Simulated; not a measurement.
# AlCa2N2, r2SCAN: a self-consistent calculation at fixed positions

Program: an electronic-structure code (development build), plane waves with its own PAW datasets. The cell is a known structure type with other elements put in, at an estimated volume. It was generated, and needn't be a real material.

## Input

Lengths are in Å, energies in eV and positions fractional. Keys for the starting density, mixing and convergence are left out.

```yaml
crystal:
  lattice:
    - [0.0, 3.590001, 0.0]
    - [3.590001, 0.0, 0.0]
    - [1.795001, 1.795001, -6.340633]
  atoms:
    - { symbol: Al, position: [0.0, 0.0, 0.0] }
    - { symbol: Ca, position: [0.336, 0.336, 0.328] }
    - { symbol: Ca, position: [0.664, 0.664, 0.672] }
    - { symbol: "N", position: [0.1455, 0.1455, 0.709] }
    - { symbol: "N", position: [0.8545, 0.8545, 0.291] }
kpoints:
  mp_grid: { grid: [5, 5, 3], shift: [0.0, 0.0, 0.5] }
magnetization:
  spin_polarized: false
scf:
  occupations: { method: gaussian, width: 0.0728 }
  lower_state_search: "off"
hamiltonian:
  pseudopotentials: { kind: paw }
  xc: r2scan
basis:
  ecutwfc: 500
```

## Result

- Free energy: -4958.2681 eV per cell, -991.6536 eV per atom (its zero depends on the PAW datasets)
- Energy extrapolated to zero smearing: -4958.2640 eV per cell
- Valence electrons: 33
- k-points at the start of the run: 24
- Spin: not polarised

Electrons near each atom are the smooth valence density's integral over a sphere (radii in Å: Al 1.40, Ca 1.40, N 1.02). The spheres may overlap, only waves up to 11 Å⁻¹ are summed, and the values aren't ionic charges.

| Atom | Electrons |
|---|---|
| Al 1 | 2.73 |
| Ca 2 | 8.57 |
| Ca 3 | 8.57 |
| N 4 | 4.85 |
| N 5 | 4.85 |

Long-wave Fourier components of the smooth valence density, as its integral over the cell times exp(-iG·r), in electrons:

| h k l | d, Å | Re | Im |
|---|---|---|---|
| 0 0 1 | 6.341 | -8.36 | 0.00 |
| 0 1 0 | 3.454 | -0.90 | 0.00 |
| 0 1 1 | 3.454 | -0.90 | 0.00 |
| 1 0 0 | 3.454 | -0.90 | 0.00 |
| 1 0 1 | 3.454 | -0.90 | 0.00 |
| 0 0 2 | 3.170 | -12.7 | 0.00 |
| 0 1 2 | 2.736 | 4.67 | 0.00 |
| 0 1 -1 | 2.736 | 4.67 | 0.00 |
| 1 0 2 | 2.736 | 4.67 | 0.00 |
| 1 0 -1 | 2.736 | 4.67 | 0.00 |
| 1 1 1 | 2.538 | 15.8 | 0.00 |
| 1 -1 0 | 2.538 | 15.8 | 0.00 |
| 1 1 0 | 2.357 | -5.54 | 0.00 |
| 1 -1 1 | 2.357 | -5.54 | 0.00 |

This state isn't known to be the ground state.
